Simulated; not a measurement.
# Hf8O15, PBE: a self-consistent calculation at fixed positions

Program: an electronic-structure code (development build), plane waves with its own PAW datasets. The cell is a crystal's, with a point defect. It was generated, and needn't be a real material.

## Input

Lengths are in Å, energies in eV and positions fractional. Keys for the starting density, mixing and convergence are left out.

```yaml
crystal:
  lattice:
    - [0.0, 5.04831482, 5.04831482]
    - [5.04831482, 0.0, 5.04831482]
    - [5.04831482, 5.04831482, 0.0]
  atoms:
    - { symbol: Hf, position: [0.002355014, 0.002355014, 0.002355014], spin: 0.25 }
    - { symbol: Hf, position: [0.002355014, 0.002355014, 0.492934958], spin: 0.25 }
    - { symbol: Hf, position: [0.002355014, 0.492934958, 0.002355014], spin: 0.25 }
    - { symbol: Hf, position: [0.0, 0.5, 0.5] }
    - { symbol: Hf, position: [0.492934958, 0.002355014, 0.002355014], spin: 0.25 }
    - { symbol: Hf, position: [0.5, 0.0, 0.5] }
    - { symbol: Hf, position: [0.5, 0.5, 0.0] }
    - { symbol: Hf, position: [0.5, 0.5, 0.5] }
    - { symbol: O, position: [0.125, 0.125, 0.125] }
    - { symbol: O, position: [0.125, 0.125, 0.625] }
    - { symbol: O, position: [0.125, 0.625, 0.125] }
    - { symbol: O, position: [0.125, 0.625, 0.625] }
    - { symbol: O, position: [0.625, 0.125, 0.125] }
    - { symbol: O, position: [0.625, 0.125, 0.625] }
    - { symbol: O, position: [0.625, 0.625, 0.125] }
    - { symbol: O, position: [0.625, 0.625, 0.625] }
    - { symbol: O, position: [0.375, 0.375, 0.375] }
    - { symbol: O, position: [0.375, 0.375, 0.875] }
    - { symbol: O, position: [0.375, 0.875, 0.375] }
    - { symbol: O, position: [0.375, 0.875, 0.875] }
    - { symbol: O, position: [0.875, 0.375, 0.375] }
    - { symbol: O, position: [0.875, 0.375, 0.875] }
    - { symbol: O, position: [0.875, 0.875, 0.375] }
kpoints:
  mp_grid: { grid: [3, 3, 3], shift: [0.0, 0.0, 0.0] }
magnetization:
  spin_polarized: true
scf:
  occupations: { method: fermi_dirac }
hamiltonian:
  pseudopotentials: { kind: paw }
  xc: pbe
basis:
  ecutwfc: 420
total_charge: 1
```

## Result

- Free energy: -134338.6880 eV per cell, -5840.8125 eV per atom (its zero depends on the PAW datasets)
- Energy extrapolated to zero smearing: -134338.6844 eV per cell
- Valence electrons: 297
- k-points at the start of the run: 4
- Spin: collinear

Electrons near each atom are the smooth valence density's integral over a sphere (radii in Å: Hf 1.40, O 0.95). The spheres may overlap, only waves up to 11 Å⁻¹ are summed, and the values aren't ionic charges. The spin moments are the program's own, from other spheres that don't overlap.

| Atom | Electrons | Spin moment, μB |
|---|---|---|
| Hf 1 | 24.10 | 0.03 |
| Hf 2 | 24.10 | 0.03 |
| Hf 3 | 24.10 | 0.03 |
| Hf 4 | 24.15 | 0.00 |
| Hf 5 | 24.10 | 0.03 |
| Hf 6 | 24.15 | 0.00 |
| Hf 7 | 24.15 | 0.00 |
| Hf 8 | 24.15 | 0.00 |
| O 9 | 5.84 | 0.04 |
| O 10 | 5.80 | 0.02 |
| O 11 | 5.80 | 0.02 |
| O 12 | 5.80 | 0.02 |
| O 13 | 5.80 | 0.02 |
| O 14 | 5.80 | 0.02 |
| O 15 | 5.80 | 0.02 |
| O 16 | 5.82 | 0.00 |
| O 17 | 5.82 | 0.01 |
| O 18 | 5.83 | 0.00 |
| O 19 | 5.83 | 0.00 |
| O 20 | 5.83 | 0.00 |
| O 21 | 5.83 | 0.00 |
| O 22 | 5.83 | 0.00 |
| O 23 | 5.83 | 0.00 |

Long-wave Fourier components of the smooth valence density, as its integral over the cell times exp(-iG·r), in electrons:

| h k l | d, Å | Re | Im |
|---|---|---|---|
| 0 0 1 | 5.829 | -4.00 | -5.96 |
| 0 1 0 | 5.829 | -4.00 | -5.96 |
| 1 0 0 | 5.829 | -4.00 | -5.96 |
| 1 1 1 | 5.829 | 4.00 | -5.96 |
| 0 1 1 | 5.048 | 0.00 | -8.08 |
| 1 0 1 | 5.048 | 0.00 | -8.08 |
| 1 1 0 | 5.048 | 0.00 | -8.08 |
| 0 1 -1 | 3.570 | -4.90 | 0.00 |
| 1 0 -1 | 3.570 | -4.90 | 0.00 |
| 1 1 2 | 3.570 | 4.90 | 0.00 |
| 1 2 1 | 3.570 | 4.90 | 0.00 |
| 1 -1 0 | 3.570 | -4.90 | 0.00 |
| 2 1 1 | 3.570 | 4.90 | 0.00 |
| 0 1 2 | 3.044 | 3.17 | -3.73 |

This state isn't known to be the ground state.
